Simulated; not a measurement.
# CH4, BLYP: a self-consistent calculation at fixed positions

Program: an electronic-structure code (development build), plane waves with its own PAW datasets. The system is an isolated atom, molecule or cluster in a periodic box.

## Input

Lengths are in Å, energies in eV and positions fractional. Keys for the starting density, mixing and convergence are left out.

```yaml
crystal:
  lattice:
    - [9.372827, 0.0, 0.0]
    - [0.0, 9.345764, 0.0]
    - [0.0, 0.0, 9.36793]
  atoms:
    - { symbol: C, position: [0.511300394, 0.497216065, 0.520219634] }
    - { symbol: H, position: [0.413236812, 0.541873261, 0.564868577] }
    - { symbol: H, position: [0.586763188, 0.585566566, 0.511714914] }
    - { symbol: H, position: [0.490668244, 0.457636737, 0.413452821] }
    - { symbol: H, position: [0.550055767, 0.414433434, 0.586547179] }
kpoints:
  mp_grid: { grid: [1, 1, 1], shift: [0.0, 0.0, 0.0] }
magnetization:
  spin_polarized: false
scf:
  occupations: { method: fermi_dirac }
  lower_state_search: "off"
hamiltonian:
  pseudopotentials: { kind: paw }
  xc: blyp
basis:
  ecutwfc: 420
```

## Result

- Free energy: -316.7152 eV per cell, -63.3430 eV per atom (its zero depends on the PAW datasets)
- Energy extrapolated to zero smearing: -316.7152 eV per cell
- Valence electrons: 8
- k-points at the start of the run: 1
- Spin: not polarised

Electrons near each atom are the smooth valence density's integral over a sphere (radii in Å: C 1.06, H 0.66). The spheres may overlap, only waves up to 11 Å⁻¹ are summed, and the values aren't ionic charges.

| Atom | Electrons |
|---|---|
| C 1 | 4.63 |
| H 2 | 0.87 |
| H 3 | 0.88 |
| H 4 | 0.88 |
| H 5 | 0.92 |

Long-wave Fourier components of the smooth valence density, as its integral over the cell times exp(-iG·r), in electrons:

| h k l | d, Å | Re | Im |
|---|---|---|---|
| 1 0 0 | 9.373 | -7.28 | 0.51 |
| 0 0 1 | 9.368 | -7.23 | 0.93 |
| 0 1 0 | 9.346 | -7.28 | -0.07 |
| 1 0 1 | 6.626 | 6.53 | -1.29 |
| 1 0 -1 | 6.626 | 6.64 | 0.32 |
| 1 1 0 | 6.618 | 6.66 | -0.27 |
| 1 -1 0 | 6.618 | 6.63 | -0.54 |
| 0 1 1 | 6.616 | 6.59 | -0.82 |
| 0 1 -1 | 6.616 | 6.60 | 0.81 |
| 1 1 1 | 5.405 | -5.97 | 1.13 |
| 1 1 -1 | 5.405 | -6.04 | -0.47 |
| 1 -1 1 | 5.405 | -5.99 | 1.06 |
| 1 -1 -1 | 5.405 | -6.07 | -0.16 |
| 2 0 0 | 4.686 | 5.50 | -0.84 |

This state isn't known to be the ground state.
